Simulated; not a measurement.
# Se4Cl4Hg6, r2SCAN: a self-consistent calculation at fixed positions

Program: an electronic-structure code (development build), plane waves with its own PAW datasets. The cell matches entry 1538505 of the Crystallography Open Database, at 0.973 times its volume per atom.

## Input

Lengths are in Å, energies in eV and positions fractional. Keys for the starting density, mixing and convergence are left out.

```yaml
crystal:
  lattice:
    - [-4.48888581, 4.48888581, 4.48888581]
    - [4.48888581, -4.48888581, 4.48888581]
    - [4.48888581, 4.48888581, -4.48888581]
  atoms:
    - { symbol: Se, position: [0.548, 0.548, 0.548] }
    - { symbol: Se, position: [0.5, 0.0, 0.952] }
    - { symbol: Se, position: [0.952, 0.5, 0.0] }
    - { symbol: Se, position: [0.0, 0.952, 0.5] }
    - { symbol: Cl, position: [0.028, 0.028, 0.028] }
    - { symbol: Cl, position: [0.5, 0.0, 0.472] }
    - { symbol: Cl, position: [0.472, 0.5, 0.0] }
    - { symbol: Cl, position: [0.0, 0.472, 0.5] }
    - { symbol: Hg, position: [0.25, 0.555, 0.305] }
    - { symbol: Hg, position: [0.75, 0.945, 0.195] }
    - { symbol: Hg, position: [0.305, 0.25, 0.555] }
    - { symbol: Hg, position: [0.195, 0.75, 0.945] }
    - { symbol: Hg, position: [0.555, 0.305, 0.25] }
    - { symbol: Hg, position: [0.945, 0.195, 0.75] }
kpoints:
  mp_grid: { grid: [3, 3, 3], shift: [0.0, 0.0, 0.0] }
magnetization:
  spin_polarized: false
scf:
  occupations: { method: fermi_dirac }
  lower_state_search: "off"
hamiltonian:
  pseudopotentials: { kind: paw }
  xc: r2scan
basis:
  ecutwfc: 500
```

## Result

- Free energy: -109221.2563 eV per cell, -7801.5183 eV per atom (its zero depends on the PAW datasets)
- Energy extrapolated to zero smearing: -109221.2563 eV per cell
- Valence electrons: 212
- k-points at the start of the run: 4
- Spin: not polarised

Electrons near each atom are the smooth valence density's integral over a sphere (radii in Å: Se 1.40, Cl 1.28, Hg 1.40). The spheres may overlap, only waves up to 11 Å⁻¹ are summed, and the values aren't ionic charges.

| Atom | Electrons |
|---|---|
| Se 1 | 15.14 |
| Se 2 | 15.14 |
| Se 3 | 15.14 |
| Se 4 | 15.14 |
| Cl 5 | 6.20 |
| Cl 6 | 6.20 |
| Cl 7 | 6.20 |
| Cl 8 | 6.20 |
| Hg 9 | 18.61 |
| Hg 10 | 18.61 |
| Hg 11 | 18.61 |
| Hg 12 | 18.61 |
| Hg 13 | 18.61 |
| Hg 14 | 18.61 |

Long-wave Fourier components of the smooth valence density, as its integral over the cell times exp(-iG·r), in electrons:

| h k l | d, Å | Re | Im |
|---|---|---|---|
| 0 0 1 | 6.348 | 0.00 | -14.9 |
| 0 1 0 | 6.348 | 0.00 | -14.9 |
| 0 1 -1 | 6.348 | 0.00 | 14.9 |
| 1 0 0 | 6.348 | 0.00 | -14.9 |
| 1 0 -1 | 6.348 | 0.00 | -14.9 |
| 1 -1 0 | 6.348 | 0.00 | 14.9 |
| 1 1 -1 | 4.489 | -54.3 | 0.00 |
| 1 -1 1 | 4.489 | -54.3 | 0.00 |
| 1 -1 -1 | 4.489 | -54.3 | 0.00 |
| 0 1 1 | 3.665 | 15.8 | 28.3 |
| 0 1 -2 | 3.665 | 15.8 | 28.3 |
| 0 2 -1 | 3.665 | -15.8 | 28.3 |
| 1 0 1 | 3.665 | 15.8 | 28.3 |
| 1 0 -2 | 3.665 | -15.8 | -28.3 |

This state isn't known to be the ground state.
